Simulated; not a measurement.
# YbF2, a composed functional: a self-consistent calculation at fixed positions

Program: an electronic-structure code (development build), plane waves with its own PAW datasets. The cell is a known structure type with other elements put in, at an estimated volume. It was generated, and needn't be a real material.

## Input

Lengths are in Å, energies in eV and positions fractional. Keys for the starting density, mixing and convergence are left out.

```yaml
crystal:
  lattice:
    - [1.84504065, 3.19570394, 0.0]
    - [-1.84504065, 3.19570394, 0.0]
    - [0.0, 0.0, 3.68115962]
  atoms:
    - { symbol: Yb, position: [0.0, 0.0, 0.0], spin: 1.0 }
    - { symbol: F, position: [0.3333, 0.3334, 0.5] }
    - { symbol: F, position: [0.6666, 0.6667, 0.5] }
kpoints:
  mp_grid: { grid: [3, 3, 3], shift: [0, 0, 0] }
magnetization:
  spin_polarized: true
scf:
  occupations: { method: fermi_dirac }
hamiltonian:
  pseudopotentials: { kind: paw }
  xc:
    exchange: pbe
    correlation: pbe
    exx: [{ coeff: 0.351, omega: 0.813 }, { coeff: 0.037 }]
basis:
  ecutwfc: 420
```

## Result

The hybrid ran on the mesh above. Its free energy and density were then corrected to a 6×6×5 mesh, by adding the change that a PBE run showed between the two meshes.

- Free energy: -15410.7803 eV per cell, -5136.9268 eV per atom (its zero depends on the PAW datasets)
- Valence electrons: 38
- k-points at the start of the run: 8
- Spin: collinear, with every site's spin moment under 0.01 μB

Electrons near each atom are the smooth valence density's integral over a sphere (radii in Å: Yb 1.40, F 0.96). The spheres may overlap, only waves up to 11 Å⁻¹ are summed, and the values aren't ionic charges.

| Atom | Electrons |
|---|---|
| Yb 1 | 21.89 |
| F 2 | 6.74 |
| F 3 | 6.74 |

Long-wave Fourier components of the smooth valence density, as its integral over the cell times exp(-iG·r), in electrons:

| h k l | d, Å | Re | Im |
|---|---|---|---|
| 0 0 1 | 3.681 | 6.01 | 0.00 |
| 0 1 0 | 3.196 | 11.4 | 0.00 |
| 1 0 0 | 3.196 | 11.4 | 0.00 |
| 1 1 0 | 3.196 | 11.4 | 0.00 |
| 0 1 1 | 2.413 | 19.2 | 0.00 |
| 0 1 -1 | 2.413 | 19.2 | 0.00 |
| 1 0 1 | 2.413 | 19.2 | 0.00 |
| 1 0 -1 | 2.413 | 19.2 | 0.00 |
| 1 1 1 | 2.413 | 19.2 | 0.00 |
| 1 1 -1 | 2.413 | 19.2 | 0.00 |
| 1 -1 0 | 1.845 | 18.3 | 0.00 |
| 1 2 0 | 1.845 | 18.3 | 0.00 |
| 2 1 0 | 1.845 | 18.3 | 0.00 |
| 0 0 2 | 1.841 | 18.1 | 0.00 |

This state isn't known to be the ground state.
